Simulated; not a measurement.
# KTmS2, PBE: a self-consistent calculation at fixed positions

Program: an electronic-structure code (development build), plane waves with its own PAW datasets. The cell is strained, with displaced atoms. It was generated, and needn't be a real material.

## Input

Lengths are in Å, energies in eV and positions fractional. Keys for the starting density, mixing and convergence are left out.

```yaml
crystal:
  lattice:
    - [1.937262, 3.467129, 0.06983]
    - [-1.974149, 3.488426, 0.104024]
    - [-0.050315, -2.134729, 7.162854]
  atoms:
    - { symbol: K, position: [0.983576, 0.029533, 0.998514] }
    - { symbol: Tm, position: [0.51617, 0.507362, 0.498006] }
    - { symbol: S, position: [0.230407, 0.247044, 0.706222] }
    - { symbol: S, position: [0.746256, 0.791067, 0.295394] }
kpoints:
  mp_grid: { grid: [5, 5, 3], shift: [0.5, 0.0, 0.0] }
magnetization:
  spin_polarized: false
scf:
  occupations: { method: fermi_dirac }
  lower_state_search: "off"
hamiltonian:
  pseudopotentials: { kind: paw }
  xc: pbe
basis:
  ecutwfc: 420
```

## Result

- Free energy: -16259.8045 eV per cell, -4064.9511 eV per atom (its zero depends on the PAW datasets)
- Energy extrapolated to zero smearing: -16259.5956 eV per cell
- Valence electrons: 44
- k-points at the start of the run: 38
- Spin: not polarised

Electrons near each atom are the smooth valence density's integral over a sphere (radii in Å: K 1.40, Tm 1.40, S 1.32). The spheres may overlap, only waves up to 11 Å⁻¹ are summed, and the values aren't ionic charges.

| Atom | Electrons |
|---|---|
| K 1 | 7.88 |
| Tm 2 | 20.84 |
| S 3 | 5.36 |
| S 4 | 5.38 |

Long-wave Fourier components of the smooth valence density, as its integral over the cell times exp(-iG·r), in electrons:

| h k l | d, Å | Re | Im |
|---|---|---|---|
| 0 0 1 | 7.213 | -16.2 | -0.17 |
| 0 0 2 | 3.607 | 17.1 | 0.60 |
| 1 1 -1 | 3.404 | -10.3 | 2.14 |
| 0 1 0 | 3.402 | -10.3 | -0.37 |
| 1 0 0 | 3.358 | -10.7 | 2.30 |
| 1 1 0 | 3.357 | 15.7 | -2.63 |
| 1 0 -1 | 3.229 | 15.8 | -1.83 |
| 0 1 -1 | 3.227 | 15.7 | -1.32 |
| 0 1 1 | 2.946 | 25.2 | -1.99 |
| 1 0 1 | 2.888 | 24.9 | -0.49 |
| 1 1 -2 | 2.859 | 24.4 | -3.27 |
| 1 1 1 | 2.778 | -8.09 | 1.59 |
| 1 0 -2 | 2.658 | -7.96 | 2.41 |
| 0 1 -2 | 2.634 | -8.43 | -0.06 |

This state isn't known to be the ground state.
